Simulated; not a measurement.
# EuCuGa3, PBE: a self-consistent calculation at fixed positions

Program: an electronic-structure code (development build), plane waves with its own PAW datasets. The cell is strained, with displaced atoms. It was generated, and needn't be a real material.

## Input

Lengths are in Å, energies in eV and positions fractional. Keys for the starting density, mixing and convergence are left out.

```yaml
crystal:
  lattice:
    - [0.081797, 4.344415, 0.01776]
    - [4.205147, 0.081797, 0.075877]
    - [2.048247, 2.190817, -5.254463]
  atoms:
    - { symbol: Eu, position: [0.251287, 0.164665, 0.735151] }
    - { symbol: Cu, position: [0.507032, 0.509731, 0.938463] }
    - { symbol: Ga, position: [0.820228, 0.357751, 0.293912] }
    - { symbol: Ga, position: [0.360752, 0.916967, 0.22115] }
    - { symbol: Ga, position: [0.788555, 0.796667, 0.449862] }
kpoints:
  mp_grid: { grid: [5, 5, 4], shift: [0.0, 0.0, 0.0] }
magnetization:
  spin_polarized: false
scf:
  occupations: { method: fermi_dirac }
  lower_state_search: "off"
hamiltonian:
  pseudopotentials: { kind: paw }
  xc: pbe
basis:
  ecutwfc: 420
```

## Result

- Free energy: -26734.4105 eV per cell, -5346.8821 eV per atom (its zero depends on the PAW datasets)
- Energy extrapolated to zero smearing: -26733.9753 eV per cell
- Valence electrons: 75
- k-points at the start of the run: 51
- Spin: not polarised

Electrons near each atom are the smooth valence density's integral over a sphere (radii in Å: Eu 1.40, Cu 1.40, Ga 1.40). The spheres may overlap, only waves up to 11 Å⁻¹ are summed, and the values aren't ionic charges.

| Atom | Electrons |
|---|---|
| Eu 1 | 14.80 |
| Cu 2 | 18.52 |
| Ga 3 | 12.30 |
| Ga 4 | 12.16 |
| Ga 5 | 12.52 |

Long-wave Fourier components of the smooth valence density, as its integral over the cell times exp(-iG·r), in electrons:

| h k l | d, Å | Re | Im |
|---|---|---|---|
| 0 0 1 | 5.299 | 2.91 | -5.41 |
| 1 0 0 | 4.028 | -16.2 | 0.34 |
| 1 0 1 | 4.008 | -3.86 | -16.7 |
| 0 1 0 | 3.954 | -4.61 | -2.17 |
| 0 1 1 | 3.858 | -4.88 | -8.02 |
| 1 1 1 | 3.078 | 10.5 | -7.61 |
| 1 -1 0 | 2.963 | 14.3 | -9.48 |
| 0 1 -1 | 2.752 | -20.4 | -0.06 |
| 1 0 -1 | 2.750 | -29.0 | -5.84 |
| 1 0 2 | 2.730 | -19.6 | 10.8 |
| 1 1 0 | 2.699 | 1.15 | -17.5 |
| 0 1 2 | 2.657 | -16.2 | 1.67 |
| 0 0 2 | 2.649 | -6.72 | 14.4 |
| 1 1 2 | 2.626 | 7.87 | 29.8 |

This state isn't known to be the ground state.
